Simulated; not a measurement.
# CdS2O8, a composed functional: a self-consistent calculation at fixed positions

Program: an electronic-structure code (development build), plane waves with its own PAW datasets. The cell is a known structure type with other elements put in, at an estimated volume. It was generated, and needn't be a real material.

## Input

Lengths are in Å, energies in eV and positions fractional. Keys for the starting density, mixing and convergence are left out.

```yaml
crystal:
  lattice:
    - [-1.927587, 3.372753, 3.762159]
    - [3.855175, 0.0, 0.0]
    - [1.927587, 3.372753, -3.762159]
  atoms:
    - { symbol: Cd, position: [0.0, 0.0, 0.0] }
    - { symbol: S, position: [0.381, 0.881, 0.619] }
    - { symbol: S, position: [0.619, 0.119, 0.381] }
    - { symbol: O, position: [0.683, 0.0, 0.683] }
    - { symbol: O, position: [0.317, 0.0, 0.317] }
    - { symbol: O, position: [0.264, 0.434, 0.736] }
    - { symbol: O, position: [0.264, 0.094, 0.736] }
    - { symbol: O, position: [0.736, 0.906, 0.264] }
    - { symbol: O, position: [0.736, 0.566, 0.264] }
    - { symbol: O, position: [0.901, 0.401, 0.099] }
    - { symbol: O, position: [0.099, 0.599, 0.901] }
kpoints:
  mp_grid: { grid: [4, 5, 4], shift: [0.0, 0.0, 0.0] }
magnetization:
  spin_polarized: false
scf:
  occupations: { method: fermi_dirac }
  lower_state_search: "off"
hamiltonian:
  pseudopotentials: { kind: paw }
  xc:
    exchange: { pbe: { weight: 1.0, kappa: 0.67, mu: 0.2458 } }
    correlation: lda
basis:
  ecutwfc: 420
```

## Result

- Free energy: -14729.9046 eV per cell, -1339.0822 eV per atom (its zero depends on the PAW datasets)
- Energy extrapolated to zero smearing: -14729.8639 eV per cell
- Valence electrons: 80
- k-points at the start of the run: 27
- Spin: not polarised

Electrons near each atom are the smooth valence density's integral over a sphere (radii in Å: Cd 1.40, S 1.32, O 0.95). The spheres may overlap, only waves up to 11 Å⁻¹ are summed, and the values aren't ionic charges.

| Atom | Electrons |
|---|---|
| Cd 1 | 19.78 |
| S 2 | 10.09 |
| S 3 | 10.09 |
| O 4 | 6.26 |
| O 5 | 6.26 |
| O 6 | 6.33 |
| O 7 | 6.33 |
| O 8 | 6.33 |
| O 9 | 6.33 |
| O 10 | 5.93 |
| O 11 | 5.93 |

Long-wave Fourier components of the smooth valence density, as its integral over the cell times exp(-iG·r), in electrons:

| h k l | d, Å | Re | Im |
|---|---|---|---|
| 0 0 1 | 5.023 | 13.4 | 0.00 |
| 1 0 0 | 5.023 | 13.4 | 0.00 |
| 1 0 -1 | 3.762 | 9.70 | 0.00 |
| 1 -1 -1 | 3.431 | 19.8 | 0.00 |
| 0 1 0 | 3.431 | 19.8 | 0.00 |
| 1 0 1 | 3.373 | 42.1 | 0.00 |
| 0 1 1 | 3.347 | 4.10 | 0.00 |
| 1 -1 0 | 3.347 | 4.10 | 0.00 |
| 0 0 2 | 2.511 | -5.64 | 0.00 |
| 2 0 0 | 2.511 | -5.64 | 0.00 |
| 1 1 0 | 2.501 | -1.31 | 0.00 |
| 1 -1 -2 | 2.501 | -1.31 | 0.00 |
| 2 -1 -1 | 2.501 | -1.31 | 0.00 |
| 0 1 -1 | 2.501 | -1.31 | 0.00 |

This state isn't known to be the ground state.
